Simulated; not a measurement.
# Se2YF, PBE: a self-consistent calculation at fixed positions

Program: an electronic-structure code (development build), plane waves with its own PAW datasets. The cell is a known structure type with other elements put in, then strained and with its atoms displaced. It was generated, and needn't be a real material.

## Input

Lengths are in Å, energies in eV and positions fractional. Keys for the starting density, mixing and convergence are left out.

```yaml
crystal:
  lattice:
    - [3.736424, 0.080673, 0.044732]
    - [-1.798347, 3.220623, -0.061483]
    - [0.038691, -2.260069, 6.951554]
  atoms:
    - { symbol: Se, position: [0.242211, 0.485477, 0.72091] }
    - { symbol: Se, position: [0.784886, 0.563402, 0.306894] }
    - { symbol: "Y", position: [0.526849, 0.016353, 0.494506] }
    - { symbol: F, position: [0.973867, 0.938909, 0.989113] }
kpoints:
  mp_grid: { grid: [6, 6, 3], shift: [0.5, 0.0, 0.0] }
magnetization:
  spin_polarized: false
scf:
  occupations: { method: fermi_dirac }
  lower_state_search: "off"
hamiltonian:
  pseudopotentials: { kind: paw }
  xc: pbe
basis:
  ecutwfc: 420
```

## Result

- Free energy: -15595.0380 eV per cell, -3898.7595 eV per atom (its zero depends on the PAW datasets)
- Energy extrapolated to zero smearing: -15594.9729 eV per cell
- Valence electrons: 50
- k-points at the start of the run: 54
- Spin: not polarised

Electrons near each atom are the smooth valence density's integral over a sphere (radii in Å: Se 1.40, Y 1.40, F 0.96). The spheres may overlap, only waves up to 11 Å⁻¹ are summed, and the values aren't ionic charges.

| Atom | Electrons |
|---|---|
| Se 1 | 14.93 |
| Se 2 | 15.21 |
| Y 3 | 9.42 |
| F 4 | 6.51 |

Long-wave Fourier components of the smooth valence density, as its integral over the cell times exp(-iG·r), in electrons:

| h k l | d, Å | Re | Im |
|---|---|---|---|
| 0 0 1 | 6.922 | -10.3 | 0.81 |
| 0 0 2 | 3.461 | -7.81 | 4.73 |
| 1 0 0 | 3.265 | 3.01 | 1.72 |
| 0 1 -1 | 3.231 | 0.31 | 2.41 |
| 1 0 -1 | 3.138 | -11.1 | -0.65 |
| 1 -1 0 | 3.128 | 2.52 | -0.73 |
| 0 1 0 | 3.086 | -10.6 | 4.79 |
| 1 -1 1 | 3.070 | -10.8 | -0.60 |
| 1 0 1 | 2.798 | 28.7 | -2.73 |
| 0 1 -2 | 2.791 | 29.6 | 0.89 |
| 1 -1 -1 | 2.672 | 27.8 | 0.99 |
| 1 0 -2 | 2.573 | 8.58 | 1.85 |
| 1 -1 2 | 2.567 | 8.75 | -1.25 |
| 0 1 1 | 2.533 | 9.53 | 0.14 |

This state isn't known to be the ground state.
